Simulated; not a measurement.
# Ti2P2, r2SCAN with spin-orbit coupling: a self-consistent calculation at fixed positions

Program: an electronic-structure code (development build), plane waves with its own PAW datasets. The cell is a known structure type with other elements put in, at an estimated volume. It was generated, and needn't be a real material.

## Input

Lengths are in Å, energies in eV and positions fractional. Keys for the starting density, mixing and convergence are left out.

```yaml
crystal:
  lattice:
    - [1.605752, 2.781242, 0.0]
    - [-1.605752, 2.781242, 0.0]
    - [0.0, 0.0, 6.281619]
  atoms:
    - { symbol: Ti, position: [0.0, 0.0, 0.0], spin: 1, spin_axis: [0.0, 0.0, 1.0] }
    - { symbol: Ti, position: [0.0, 0.0, 0.5], spin: 1, spin_axis: [0.0, 0.0, 1.0] }
    - { symbol: P, position: [0.3333, 0.3334, 0.25] }
    - { symbol: P, position: [0.6666, 0.6667, 0.75] }
kpoints:
  mp_grid: { grid: [6, 6, 3], shift: [0.0, 0.0, 0.5] }
magnetization:
  noncollinear: true
  spin_orbit: true
scf:
  occupations: { method: methfessel_paxton, width: 0.0592 }
hamiltonian:
  pseudopotentials: { kind: paw_fr }
  xc: r2scan
basis:
  ecutwfc: 500
```

## Result

- Free energy: -6529.5678 eV per cell, -1632.3919 eV per atom (its zero depends on the PAW datasets)
- Energy extrapolated to zero smearing: -6529.5676 eV per cell
- Valence electrons: 34
- k-points at the start of the run: 42
- Spin: spinor wavefunctions
- Total spin moment of the cell: about (0.0, 0.0, 0.7) μB

Electrons near each atom are the smooth valence density's integral over a sphere (radii in Å: Ti 1.40, P 1.39). The spheres may overlap, only waves up to 11 Å⁻¹ are summed, and the values aren't ionic charges. The spin moments are the program's own, under a smooth weight round each atom that overlaps its neighbours', so an atom can show some of a neighbour's spin and they needn't add up to the total.

| Atom | Electrons | Spin moment (x, y, z), μB |
|---|---|---|
| Ti 1 | 11.36 | 0.00, 0.00, 0.23 |
| Ti 2 | 11.36 | 0.00, 0.00, 0.23 |
| P 3 | 5.09 | 0.00, 0.00, 0.01 |
| P 4 | 5.09 | 0.00, 0.00, 0.01 |

Long-wave Fourier components of the smooth valence density, as its integral over the cell times exp(-iG·r), in electrons:

| h k l | d, Å | Re | Im |
|---|---|---|---|
| 0 0 2 | 3.141 | 11.0 | 0.00 |
| 0 1 0 | 2.781 | 12.2 | 0.00 |
| 1 0 0 | 2.781 | 12.2 | 0.00 |
| 1 1 0 | 2.781 | 12.2 | 0.00 |
| 0 1 1 | 2.543 | -2.05 | 0.00 |
| 0 1 -1 | 2.543 | 2.05 | 0.00 |
| 1 0 1 | 2.543 | -2.05 | 0.00 |
| 1 0 -1 | 2.543 | 2.05 | 0.00 |
| 1 1 1 | 2.543 | 2.05 | 0.00 |
| 1 1 -1 | 2.543 | -2.05 | 0.00 |
| 0 1 2 | 2.082 | 10.5 | 0.00 |
| 0 1 -2 | 2.082 | 10.5 | 0.00 |
| 1 0 2 | 2.082 | 10.5 | 0.00 |
| 1 0 -2 | 2.082 | 10.5 | 0.00 |

This state isn't known to be the ground state.
